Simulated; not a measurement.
# Ba2Cr2S4Mg2In2, a composed functional: a self-consistent calculation at fixed positions

Program: an electronic-structure code (development build), plane waves with its own PAW datasets. The cell is a stack of two films. It was generated, and needn't be a real material.

## Input

Lengths are in Å, energies in eV and positions fractional. Keys for the starting density, mixing and convergence are left out.

```yaml
crystal:
  lattice:
    - [4.370384, 0.021663, 0.036551]
    - [0.02347, 4.772332, 0.130848]
    - [0.122093, 0.403428, 14.534664]
  atoms:
    - { symbol: Ba, position: [0.782409, 0.067444, 0.075475] }
    - { symbol: Ba, position: [0.271766, 0.572274, 0.306954] }
    - { symbol: Cr, position: [0.275193, 0.559371, 0.579672] }
    - { symbol: Cr, position: [0.775488, 0.064862, 0.459596] }
    - { symbol: S, position: [0.262928, 0.070389, 0.556845] }
    - { symbol: S, position: [0.774999, 0.565504, 0.486914] }
    - { symbol: S, position: [0.29252, 0.567557, 0.095942] }
    - { symbol: S, position: [0.785003, 0.064374, 0.295772] }
    - { symbol: Mg, position: [0.316493, 0.415958, 0.900264] }
    - { symbol: Mg, position: [0.318725, 0.915007, 0.745866] }
    - { symbol: In, position: [0.828885, 0.425127, 0.744371] }
    - { symbol: In, position: [0.815057, 0.915522, 0.898732] }
kpoints:
  mp_grid: { grid: [4, 4, 2], shift: [0.0, 0.0, 0.0] }
magnetization:
  spin_polarized: false
scf:
  occupations: { method: fermi_dirac }
  lower_state_search: "off"
hamiltonian:
  pseudopotentials: { kind: paw }
  xc: { exchange: { slater: 0.14, rpw86: 0.86 }, correlation: pbe }
basis:
  ecutwfc: 420
```

## Result

- Free energy: -37416.4371 eV per cell, -3118.0364 eV per atom (its zero depends on the PAW datasets)
- Energy extrapolated to zero smearing: -37416.1837 eV per cell
- Valence electrons: 118
- k-points at the start of the run: 20
- Spin: not polarised

Electrons near each atom are the smooth valence density's integral over a sphere (radii in Å: Ba 1.40, Cr 1.40, S 1.32, Mg 1.40, In 1.40). The spheres may overlap, only waves up to 11 Å⁻¹ are summed, and the values aren't ionic charges.

| Atom | Electrons |
|---|---|
| Ba 1 | 7.44 |
| Ba 2 | 7.35 |
| Cr 3 | 13.11 |
| Cr 4 | 13.18 |
| S 5 | 5.36 |
| S 6 | 5.39 |
| S 7 | 5.27 |
| S 8 | 5.34 |
| Mg 9 | 8.80 |
| Mg 10 | 8.82 |
| In 11 | 11.41 |
| In 12 | 11.60 |

Long-wave Fourier components of the smooth valence density, as its integral over the cell times exp(-iG·r), in electrons:

| h k l | d, Å | Re | Im |
|---|---|---|---|
| 0 0 1 | 14.517 | -10.9 | 18.3 |
| 0 0 2 | 7.258 | 8.89 | 8.03 |
| 0 0 3 | 4.839 | -11.1 | 0.82 |
| 0 1 0 | 4.767 | -0.48 | 0.41 |
| 0 1 1 | 4.604 | 1.18 | -5.66 |
| 0 1 -1 | 4.457 | 4.97 | 6.41 |
| 1 0 0 | 4.370 | 2.35 | 2.66 |
| 1 0 1 | 4.203 | 6.66 | 2.17 |
| 1 0 -1 | 4.165 | -6.78 | 2.07 |
| 0 1 2 | 4.089 | 8.77 | 8.55 |
| 0 1 -2 | 3.887 | 3.50 | -12.5 |
| 1 0 2 | 3.771 | -16.1 | 8.76 |
| 1 0 -2 | 3.717 | 16.1 | 2.87 |
| 0 0 4 | 3.629 | 5.59 | -5.84 |

This state isn't known to be the ground state.
